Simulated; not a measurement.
# Sn2Al2Eu3, PBE: a self-consistent calculation at fixed positions

Program: an electronic-structure code (development build), plane waves with its own PAW datasets. The cell is a known structure type with other elements put in, then strained and with its atoms displaced. It was generated, and needn't be a real material.

## Input

Lengths are in Å, energies in eV and positions fractional. Keys for the starting density, mixing and convergence are left out.

```yaml
crystal:
  lattice:
    - [0.146852, 0.004624, 5.186176]
    - [4.519736, -0.191357, 0.132624]
    - [1.762263, 9.347512, -2.517519]
  atoms:
    - { symbol: Sn, position: [0.352966, 0.65486, 0.717578] }
    - { symbol: Sn, position: [0.644614, 0.327986, 0.267215] }
    - { symbol: Al, position: [0.454913, 0.041256, 0.867615] }
    - { symbol: Al, position: [0.515507, 0.903008, 0.126004] }
    - { symbol: Eu, position: [0.970507, 0.507819, 0.022525] }
    - { symbol: Eu, position: [0.186774, 0.843913, 0.381312] }
    - { symbol: Eu, position: [0.825782, 0.152551, 0.629372] }
kpoints:
  mp_grid: { grid: [4, 4, 2], shift: [0.5, 0.0, 0.5] }
magnetization:
  spin_polarized: false
scf:
  occupations: { method: fermi_dirac }
  lower_state_search: "off"
hamiltonian:
  pseudopotentials: { kind: paw }
  xc: pbe
basis:
  ecutwfc: 420
```

## Result

- Free energy: -39404.9405 eV per cell, -5629.2772 eV per atom (its zero depends on the PAW datasets)
- Energy extrapolated to zero smearing: -39403.5647 eV per cell
- Valence electrons: 85
- k-points at the start of the run: 16
- Spin: not polarised

Electrons near each atom are the smooth valence density's integral over a sphere (radii in Å: Sn 1.40, Al 1.40, Eu 1.40). The spheres may overlap, only waves up to 11 Å⁻¹ are summed, and the values aren't ionic charges.

| Atom | Electrons |
|---|---|
| Sn 1 | 12.39 |
| Sn 2 | 12.37 |
| Al 3 | 2.14 |
| Al 4 | 2.13 |
| Eu 5 | 14.65 |
| Eu 6 | 14.68 |
| Eu 7 | 14.67 |

Long-wave Fourier components of the smooth valence density, as its integral over the cell times exp(-iG·r), in electrons:

| h k l | d, Å | Re | Im |
|---|---|---|---|
| 0 0 1 | 9.419 | -7.32 | -1.60 |
| 1 0 0 | 5.002 | 7.28 | 1.60 |
| 1 0 -1 | 4.987 | 3.25 | 4.67 |
| 0 0 2 | 4.710 | -8.22 | -5.68 |
| 0 1 0 | 4.467 | -6.73 | 0.68 |
| 0 1 1 | 4.294 | -21.2 | 1.13 |
| 1 0 1 | 4.007 | 6.08 | 3.00 |
| 1 0 -2 | 3.985 | 5.45 | 3.33 |
| 0 1 -1 | 3.819 | -15.0 | -1.84 |
| 0 1 2 | 3.516 | -13.5 | 6.84 |
| 1 1 0 | 3.499 | 27.5 | -1.44 |
| 1 1 -1 | 3.351 | -27.9 | -3.24 |
| 1 -1 -1 | 3.304 | 26.3 | -5.65 |
| 1 1 1 | 3.214 | -28.7 | 0.65 |

This state isn't known to be the ground state.
